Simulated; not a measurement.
# Lu2Si2O7, LDA: a self-consistent calculation at fixed positions

Program: an electronic-structure code (development build), plane waves with its own PAW datasets. The cell is a slab in vacuum. It was generated, and needn't be a real material.

## Input

Lengths are in Å, energies in eV and positions fractional. Keys for the starting density, mixing and convergence are left out.

```yaml
crystal:
  lattice:
    - [5.573154, 0.0, 0.0]
    - [0.397968, -4.74425, 0.0]
    - [0.0, 0.0, 22.08421754]
  atoms:
    - { symbol: Lu, position: [0.181842, 0.118123, 0.53642172] }
    - { symbol: Lu, position: [0.628901, 0.069488, 0.44144293] }
    - { symbol: Si, position: [0.172271, 0.632919, 0.4133719] }
    - { symbol: Si, position: [0.628192, 0.555996, 0.55681631] }
    - { symbol: O, position: [0.793381, 0.670691, 0.61510975] }
    - { symbol: O, position: [0.303286, 0.352832, 0.4601447] }
    - { symbol: O, position: [0.503229, 0.827586, 0.51877207] }
    - { symbol: O, position: [0.377339, 0.774568, 0.38489025] }
    - { symbol: O, position: [0.799469, 0.313293, 0.51551264] }
    - { symbol: O, position: [0.4156, 0.402605, 0.58754521] }
    - { symbol: O, position: [0.003898, 0.864208, 0.45949441] }
kpoints:
  mp_grid: { grid: [3, 4, 1], shift: [0.0, 0.5, 0.0] }
magnetization:
  spin_polarized: false
scf:
  occupations: { method: methfessel_paxton, width: 0.0145 }
  lower_state_search: "off"
hamiltonian:
  pseudopotentials: { kind: paw }
  xc: lda
efield:
  axis: 3
  dipole_correction: true
basis:
  ecutwfc: 420
```

## Result

- Free energy: -34097.9621 eV per cell, -3099.8147 eV per atom (its zero depends on the PAW datasets)
- Energy extrapolated to zero smearing: -34097.9619 eV per cell
- Valence electrons: 100
- k-points at the start of the run: 6
- Spin: not polarised

Electrons near each atom are the smooth valence density's integral over a sphere (radii in Å: Lu 1.40, Si 1.40, O 0.95). The spheres may overlap, only waves up to 11 Å⁻¹ are summed, and the values aren't ionic charges.

| Atom | Electrons |
|---|---|
| Lu 1 | 22.91 |
| Lu 2 | 22.92 |
| Si 3 | 5.69 |
| Si 4 | 6.75 |
| O 5 | 5.50 |
| O 6 | 5.72 |
| O 7 | 5.82 |
| O 8 | 5.80 |
| O 9 | 5.75 |
| O 10 | 5.74 |
| O 11 | 5.71 |

Long-wave Fourier components of the smooth valence density, as its integral over the cell times exp(-iG·r), in electrons:

| h k l | d, Å | Re | Im |
|---|---|---|---|
| 0 0 1 | 22.084 | -91.6 | -2.39 |
| 0 0 2 | 11.042 | 69.6 | 4.15 |
| 0 0 3 | 7.361 | -41.7 | -4.87 |
| 1 0 0 | 5.554 | -14.2 | -5.82 |
| 0 0 4 | 5.521 | 16.4 | 4.42 |
| 1 0 1 | 5.386 | 13.6 | 11.7 |
| 1 0 -1 | 5.386 | 10.5 | 0.05 |
| 1 0 2 | 4.962 | -12.0 | -16.0 |
| 1 0 -2 | 4.962 | -1.15 | 3.91 |
| 0 1 0 | 4.744 | 25.1 | -13.8 |
| 0 1 1 | 4.638 | -22.2 | 7.32 |
| 0 1 -1 | 4.638 | -27.4 | 23.1 |
| 1 0 3 | 4.434 | 11.6 | 17.7 |
| 1 0 -3 | 4.434 | -12.5 | -5.34 |

This state isn't known to be the ground state.
